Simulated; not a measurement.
# Al2Si2Sr2, a composed functional: a self-consistent calculation at fixed positions

Program: an electronic-structure code (development build), plane waves with its own PAW datasets. The cell is a known structure type with other elements put in, at an estimated volume. It was generated, and needn't be a real material.

## Input

Lengths are in Å, energies in eV and positions fractional. Keys for the starting density, mixing and convergence are left out.

```yaml
crystal:
  lattice:
    - [4.414748, 0.0, 0.0]
    - [0.0, 4.414748, 0.0]
    - [0.0, 0.0, 7.878216]
  atoms:
    - { symbol: Al, position: [0.75, 0.25, 0.0] }
    - { symbol: Al, position: [0.25, 0.75, 0.0] }
    - { symbol: Si, position: [0.25, 0.25, 0.223] }
    - { symbol: Si, position: [0.75, 0.75, 0.777] }
    - { symbol: Sr, position: [0.25, 0.25, 0.622] }
    - { symbol: Sr, position: [0.75, 0.75, 0.378] }
kpoints:
  mp_grid: { grid: [2, 2, 1], shift: [0, 0, 0] }
magnetization:
  spin_polarized: false
scf:
  occupations: { method: fermi_dirac }
hamiltonian:
  pseudopotentials: { kind: paw }
  xc: { exchange: pbesol, correlation: pbesol, exx: { coeff: 0.381 } }
basis:
  ecutwfc: 420
```

## Result

The hybrid ran on the mesh above. Its free energy and density were then corrected to a 4×4×3 mesh, by adding the change that a PBEsol run showed between the two meshes.

- Free energy: -9357.0197 eV per cell, -1559.5033 eV per atom (its zero depends on the PAW datasets)
- Valence electrons: 34
- k-points at the start of the run: 3
- Spin: not polarised

Electrons near each atom are the smooth valence density's integral over a sphere (radii in Å: Al 1.40, Si 1.40, Sr 1.40). The spheres may overlap, only waves up to 11 Å⁻¹ are summed, and the values aren't ionic charges.

| Atom | Electrons |
|---|---|
| Al 1 | 1.82 |
| Al 2 | 1.82 |
| Si 3 | 3.12 |
| Si 4 | 3.12 |
| Sr 5 | 8.05 |
| Sr 6 | 8.05 |

Long-wave Fourier components of the smooth valence density, as the integral over the cell of the density times exp(-iG·r), in electrons:

| h k l | d, Å | Re | Im |
|---|---|---|---|
| 0 0 1 | 7.878 | -6.57 | 0.00 |
| 0 0 2 | 3.939 | -1.23 | 0.00 |
| 0 1 1 | 3.851 | 4.43 | 0.00 |
| 0 1 -1 | 3.851 | -4.43 | 0.00 |
| 1 0 1 | 3.851 | 4.43 | 0.00 |
| 1 0 -1 | 3.851 | -4.43 | 0.00 |
| 1 1 0 | 3.122 | -10.9 | 0.00 |
| 1 -1 0 | 3.122 | 10.9 | 0.00 |
| 0 1 2 | 2.939 | -9.57 | 0.00 |
| 0 1 -2 | 2.939 | 9.57 | 0.00 |
| 1 0 2 | 2.939 | -9.57 | 0.00 |
| 1 0 -2 | 2.939 | 9.57 | 0.00 |
| 1 1 1 | 2.902 | 6.90 | 0.00 |
| 1 1 -1 | 2.902 | 6.90 | 0.00 |

This state isn't known to be the ground state.
